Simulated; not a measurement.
# Ru2O4, r2SCAN +U: a self-consistent calculation at fixed positions

Program: an electronic-structure code (development build), plane waves with its own PAW datasets. The cell is a known structure type with other elements put in, at an estimated volume. It was generated, and needn't be a real material.

## Input

Lengths are in Å, energies in eV and positions fractional. Keys for the starting density, mixing and convergence are left out.

```yaml
crystal:
  lattice:
    - [4.61179026, 0.0, 0.0]
    - [0.0, 4.61179026, 0.0]
    - [0.0, 0.0, 3.03156806]
  atoms:
    - { symbol: Ru, position: [0.0, 0.0, 0.0], spin: 4.0 }
    - { symbol: Ru, position: [0.5, 0.5, 0.5], spin: 4.0 }
    - { symbol: O, position: [0.304, 0.304, 0.0] }
    - { symbol: O, position: [0.696, 0.696, 0.0] }
    - { symbol: O, position: [0.804, 0.196, 0.5] }
    - { symbol: O, position: [0.196, 0.804, 0.5] }
kpoints:
  mp_grid: { grid: [4, 4, 6], shift: [0.0, 0.0, 0.0] }
magnetization:
  spin_polarized: true
scf:
  occupations: { method: fermi_dirac }
hamiltonian:
  pseudopotentials: { kind: paw }
  xc: r2scan
  hubbard:
    projectors: all-electron-ortho-atomic
    sites: [{ species: Ru, l: d, u_eff: 3.94 }]
basis:
  ecutwfc: 500
```

## Result

- Free energy: -14046.3811 eV per cell, -2341.0635 eV per atom (its zero depends on the PAW datasets)
- Energy extrapolated to zero smearing: -14046.3810 eV per cell
- Valence electrons: 56
- k-points at the start of the run: 52 (the crystal's symmetry wasn't imposed)
- Spin: collinear
- Total spin moment of the cell: about 0.0 μB

Electrons near each atom are the smooth valence density's integral over a sphere (radii in Å: Ru 1.40, O 0.95). The spheres may overlap, only waves up to 11 Å⁻¹ are summed, and the values aren't ionic charges. The spin moments are the program's own, from other spheres that don't overlap.

| Atom | Electrons | Spin moment, μB |
|---|---|---|
| Ru 1 | 15.62 | -1.19 |
| Ru 2 | 15.62 | 1.19 |
| O 3 | 5.79 | 0.02 |
| O 4 | 5.79 | 0.02 |
| O 5 | 5.79 | -0.02 |
| O 6 | 5.79 | -0.02 |

Long-wave Fourier components of the smooth valence density, as its integral over the cell times exp(-iG·r), in electrons:

| h k l | d, Å | Re | Im |
|---|---|---|---|
| 1 1 0 | 3.261 | 22.1 | 0.00 |
| 1 -1 0 | 3.261 | 22.1 | 0.00 |
| 0 1 1 | 2.533 | 10.7 | 0.00 |
| 0 1 -1 | 2.533 | 10.7 | 0.00 |
| 1 0 1 | 2.533 | 10.7 | 0.00 |
| 1 0 -1 | 2.533 | 10.7 | 0.00 |
| 0 2 0 | 2.306 | 3.17 | 0.00 |
| 2 0 0 | 2.306 | 3.17 | 0.00 |
| 1 1 1 | 2.220 | -12.1 | 0.00 |
| 1 1 -1 | 2.220 | -12.1 | 0.00 |
| 1 -1 1 | 2.220 | 12.1 | 0.00 |
| 1 -1 -1 | 2.220 | 12.1 | 0.00 |
| 1 2 0 | 2.062 | 7.68 | 0.00 |
| 1 -2 0 | 2.062 | -7.68 | 0.00 |

This state isn't known to be the ground state.
